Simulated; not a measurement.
# SiOH2, PBE: a self-consistent calculation at fixed positions

Program: an electronic-structure code (development build), plane waves with its own PAW datasets. The system is an isolated atom, molecule or cluster in a periodic box.

## Input

Lengths are in Å, energies in eV and positions fractional. Keys for the starting density, mixing and convergence are left out.

```yaml
crystal:
  lattice:
    - [11.121981, 0.0, 0.0]
    - [0.0, 9.709797, 0.0]
    - [0.0, 0.0, 10.758806]
  atoms:
    - { symbol: Si, position: [0.504256011, 0.488039686, 0.515521795] }
    - { symbol: O, position: [0.612776628, 0.458456825, 0.599705497] }
    - { symbol: H, position: [0.517993603, 0.556459202, 0.400294503] }
    - { symbol: H, position: [0.387223372, 0.443540798, 0.550697746] }
kpoints:
  mp_grid: { grid: [1, 1, 1], shift: [0.0, 0.0, 0.0] }
magnetization:
  spin_polarized: false
scf:
  occupations: { method: fermi_dirac }
  lower_state_search: "off"
hamiltonian:
  pseudopotentials: { kind: paw }
  xc: pbe
basis:
  ecutwfc: 420
```

## Result

- Free energy: -1233.4298 eV per cell, -308.3574 eV per atom (its zero depends on the PAW datasets)
- Energy extrapolated to zero smearing: -1233.4298 eV per cell
- Valence electrons: 12
- k-points at the start of the run: 1
- Spin: not polarised

Electrons near each atom are the smooth valence density's integral over a sphere (radii in Å: Si 1.40, O 0.95, H 0.66). The spheres may overlap, only waves up to 11 Å⁻¹ are summed, and the values aren't ionic charges.

| Atom | Electrons |
|---|---|
| Si 1 | 4.96 |
| O 2 | 5.69 |
| H 3 | 0.76 |
| H 4 | 0.75 |

Long-wave Fourier components of the smooth valence density, as its integral over the cell times exp(-iG·r), in electrons:

| h k l | d, Å | Re | Im |
|---|---|---|---|
| 1 0 0 | 11.122 | -9.67 | 3.68 |
| 0 0 1 | 10.759 | -9.96 | 3.74 |
| 0 1 0 | 9.710 | -11.0 | -1.85 |
| 1 0 1 | 7.733 | 5.95 | -5.48 |
| 1 0 -1 | 7.733 | 10.2 | -0.13 |
| 1 1 0 | 7.314 | 9.60 | -2.09 |
| 1 -1 0 | 7.314 | 8.07 | -4.75 |
| 0 1 1 | 7.208 | 10.4 | -1.94 |
| 0 1 -1 | 7.208 | 7.83 | 5.00 |
| 1 1 1 | 6.049 | -6.98 | 4.54 |
| 1 1 -1 | 6.049 | -8.89 | -1.50 |
| 1 -1 1 | 6.049 | -3.83 | 5.66 |
| 1 -1 -1 | 6.049 | -9.77 | 1.77 |
| 2 0 0 | 5.561 | 4.27 | -5.17 |

This state isn't known to be the ground state.
